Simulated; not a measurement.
# CdPtC6N6, r2SCAN: a self-consistent calculation at fixed positions

Program: an electronic-structure code (development build), plane waves with its own PAW datasets. The cell is strained, with displaced atoms. It was generated, and needn't be a real material.

## Input

Lengths are in Å, energies in eV and positions fractional. Keys for the starting density, mixing and convergence are left out.

```yaml
crystal:
  lattice:
    - [0.03670307, 5.69416094, 5.4243086]
    - [5.60253712, 0.01212617, 5.44888549]
    - [5.50917831, 5.62537903, 0.10548498]
  atoms:
    - { symbol: Cd, position: [0.50499093, 0.49578105, 0.51191135] }
    - { symbol: Pt, position: [0.99923127, 0.9987516, 0.99470158] }
    - { symbol: C, position: [0.19516247, 0.18759063, 0.80186269] }
    - { symbol: C, position: [0.80511761, 0.81215182, 0.20084284] }
    - { symbol: C, position: [0.80718978, 0.17615293, 0.1795268] }
    - { symbol: C, position: [0.19817802, 0.80773678, 0.81382429] }
    - { symbol: C, position: [0.18167744, 0.80795363, 0.18695703] }
    - { symbol: C, position: [0.81560483, 0.17948756, 0.81903271] }
    - { symbol: "N", position: [0.27630277, 0.28675902, 0.7243277] }
    - { symbol: "N", position: [0.71569612, 0.71198429, 0.28754546] }
    - { symbol: "N", position: [0.72885484, 0.2819664, 0.27407001] }
    - { symbol: "N", position: [0.2835236, 0.72760592, 0.71625455] }
    - { symbol: "N", position: [0.28567025, 0.71942729, 0.27741435] }
    - { symbol: "N", position: [0.71057789, 0.28991714, 0.70653702] }
kpoints:
  mp_grid: { grid: [3, 3, 3], shift: [0.5, 0.5, 0.0] }
magnetization:
  spin_polarized: false
scf:
  occupations: { method: fermi_dirac, width: 0.1355 }
  lower_state_search: "off"
hamiltonian:
  pseudopotentials: { kind: paw }
  xc: r2scan
basis:
  ecutwfc: 500
```

## Result

- Free energy: -24612.2272 eV per cell, -1758.0162 eV per atom (its zero depends on the PAW datasets)
- Energy extrapolated to zero smearing: -24612.2272 eV per cell
- Valence electrons: 92
- k-points at the start of the run: 14
- Spin: not polarised

Electrons near each atom are the smooth valence density's integral over a sphere (radii in Å: Cd 1.40, Pt 1.40, C 1.06, N 1.02). The spheres may overlap, only waves up to 11 Å⁻¹ are summed, and the values aren't ionic charges.

| Atom | Electrons |
|---|---|
| Cd 1 | 18.51 |
| Pt 2 | 17.59 |
| C 3 | 5.41 |
| C 4 | 5.22 |
| C 5 | 4.82 |
| C 6 | 5.41 |
| C 7 | 4.83 |
| C 8 | 4.37 |
| N 9 | 5.82 |
| N 10 | 5.70 |
| N 11 | 5.39 |
| N 12 | 5.80 |
| N 13 | 5.44 |
| N 14 | 5.15 |

Long-wave Fourier components of the smooth valence density, as its integral over the cell times exp(-iG·r), in electrons:

| h k l | d, Å | Re | Im |
|---|---|---|---|
| 1 1 1 | 6.438 | 0.94 | 2.36 |
| 0 1 0 | 6.417 | 0.23 | 0.04 |
| 1 0 0 | 6.376 | -0.14 | 0.55 |
| 0 0 1 | 6.272 | 0.11 | 1.74 |
| 1 0 1 | 5.653 | 51.4 | -1.94 |
| 0 1 1 | 5.536 | 50.7 | -0.55 |
| 1 1 0 | 5.382 | 50.2 | -0.40 |
| 1 -1 0 | 3.976 | 19.7 | -0.62 |
| 1 1 2 | 3.935 | 20.2 | -2.64 |
| 2 1 1 | 3.927 | 19.8 | -2.03 |
| 1 2 1 | 3.906 | 19.9 | 0.51 |
| 0 1 -1 | 3.869 | 19.4 | 0.92 |
| 1 0 -1 | 3.814 | 18.3 | 0.31 |
| 2 0 1 | 3.403 | -1.82 | 2.77 |

This state isn't known to be the ground state.
